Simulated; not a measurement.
# MnBr2, HSE06: a self-consistent calculation at fixed positions

Program: an electronic-structure code (development build), plane waves with its own PAW datasets. The cell is strained, with displaced atoms. It was generated, and needn't be a real material.

## Input

Lengths are in Å, energies in eV and positions fractional. Keys for the starting density, mixing and convergence are left out.

```yaml
crystal:
  lattice:
    - [3.839601, 0.004229, 0.003082]
    - [-1.916138, 3.320885, -0.01463]
    - [0.004995, -0.02449, 6.210322]
  atoms:
    - { symbol: Mn, position: [0.041855, 0.982194, 0.977142], spin: 4.5 }
    - { symbol: Br, position: [0.354649, 0.675704, 0.227882], spin: 0.0 }
    - { symbol: Br, position: [0.49913, 0.259894, 0.776111], spin: 0.0 }
kpoints:
  mp_grid: { grid: [3, 3, 2], shift: [0, 0, 0] }
magnetization:
  spin_polarized: true
scf:
  occupations: { method: gaussian, width: 0.0189 }
hamiltonian:
  pseudopotentials: { kind: paw }
  xc: hse06
basis:
  ecutwfc: 420
```

## Result

The hybrid ran on the mesh above. Its free energy and density were then corrected to a 5×5×3 mesh, by adding the change that a PBE run showed between the two meshes.

- Free energy: -9469.8367 eV per cell, -3156.6122 eV per atom (its zero depends on the PAW datasets)
- Valence electrons: 29
- k-points at the start of the run: 10
- Spin: collinear
- Total spin moment of the cell: about 5.0 μB

Electrons near each atom are the smooth valence density's integral over a sphere (radii in Å: Mn 1.40, Br 1.40). The spheres may overlap, only waves up to 11 Å⁻¹ are summed, and the values aren't ionic charges. The spin moments are the program's own, from other spheres that don't overlap.

| Atom | Electrons | Spin moment, μB |
|---|---|---|
| Mn 1 | 14.46 | 3.87 |
| Br 2 | 6.16 | 0.10 |
| Br 3 | 6.60 | 0.07 |

Long-wave Fourier components of the smooth valence density, as its integral over the cell times exp(-iG·r), in electrons:

| h k l | d, Å | Re | Im |
|---|---|---|---|
| 0 0 1 | 6.210 | 15.0 | 1.85 |
| 1 0 0 | 3.328 | 4.95 | -5.66 |
| 0 1 0 | 3.323 | 9.09 | 0.82 |
| 1 -1 0 | 3.321 | 8.88 | -4.34 |
| 0 0 2 | 3.105 | 4.31 | 3.16 |
| 0 1 -1 | 2.939 | 4.79 | -1.55 |
| 1 0 -1 | 2.936 | 10.7 | -3.35 |
| 1 -1 1 | 2.935 | 15.0 | -1.08 |
| 1 0 1 | 2.930 | 7.26 | -2.67 |
| 1 -1 -1 | 2.922 | 3.54 | -6.56 |
| 0 1 1 | 2.920 | 14.7 | 3.51 |
| 0 1 -2 | 2.278 | 8.16 | -1.55 |
| 1 -1 2 | 2.274 | 9.88 | -0.37 |
| 1 0 -2 | 2.273 | 9.59 | -3.19 |

This state isn't known to be the ground state.
